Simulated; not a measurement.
# LuBr4, a composed functional: a self-consistent calculation at fixed positions

Program: an electronic-structure code (development build), plane waves with its own PAW datasets. The system is an isolated atom, molecule or cluster in a periodic box.

## Input

Lengths are in Å, energies in eV and positions fractional. Keys for the starting density, mixing and convergence are left out.

```yaml
crystal:
  lattice:
    - [16.545261, 0.0, 0.0]
    - [0.0, 16.545261, 0.0]
    - [0.0, 0.0, 16.545261]
  atoms:
    - { symbol: Lu, position: [0.5, 0.5, 0.5] }
    - { symbol: Br, position: [0.667931933, 0.5, 0.5] }
    - { symbol: Br, position: [0.5, 0.667931933, 0.5] }
    - { symbol: Br, position: [0.332068067, 0.5, 0.5] }
    - { symbol: Br, position: [0.5, 0.332068067, 0.5] }
kpoints:
  mp_grid: { grid: [1, 1, 1], shift: [0.0, 0.0, 0.0] }
magnetization:
  spin_polarized: false
scf:
  occupations: { method: fermi_dirac }
  lower_state_search: "off"
hamiltonian:
  pseudopotentials: { kind: paw }
  xc: { exchange: { slater: 0.47, rpw86: 0.53 }, correlation: pbe }
basis:
  ecutwfc: 420
```

## Result

- Free energy: -25584.8441 eV per cell, -5116.9688 eV per atom (its zero depends on the PAW datasets)
- Energy extrapolated to zero smearing: -25584.7306 eV per cell
- Valence electrons: 53
- k-points at the start of the run: 1
- Spin: not polarised

Electrons near each atom are the smooth valence density's integral over a sphere (radii in Å: Lu 1.40, Br 1.40). The spheres may overlap, only waves up to 11 Å⁻¹ are summed, and the values aren't ionic charges.

| Atom | Electrons |
|---|---|
| Lu 1 | 22.64 |
| Br 2 | 5.94 |
| Br 3 | 5.94 |
| Br 4 | 5.94 |
| Br 5 | 5.94 |

Long-wave Fourier components of the smooth valence density, as its integral over the cell times exp(-iG·r), in electrons:

| h k l | d, Å | Re | Im |
|---|---|---|---|
| 0 0 1 | 16.545 | -51.8 | 0.00 |
| 0 1 0 | 16.545 | -44.7 | 0.00 |
| 1 0 0 | 16.545 | -44.7 | 0.00 |
| 0 1 1 | 11.699 | 43.8 | 0.00 |
| 0 1 -1 | 11.699 | 43.8 | 0.00 |
| 1 0 1 | 11.699 | 43.8 | 0.00 |
| 1 0 -1 | 11.699 | 43.8 | 0.00 |
| 1 1 0 | 11.699 | 36.9 | 0.00 |
| 1 -1 0 | 11.699 | 36.9 | 0.00 |
| 1 1 1 | 9.552 | -36.2 | 0.00 |
| 1 1 -1 | 9.552 | -36.2 | 0.00 |
| 1 -1 1 | 9.552 | -36.2 | 0.00 |
| 1 -1 -1 | 9.552 | -36.2 | 0.00 |
| 0 0 2 | 8.273 | 48.4 | 0.00 |

This state isn't known to be the ground state.
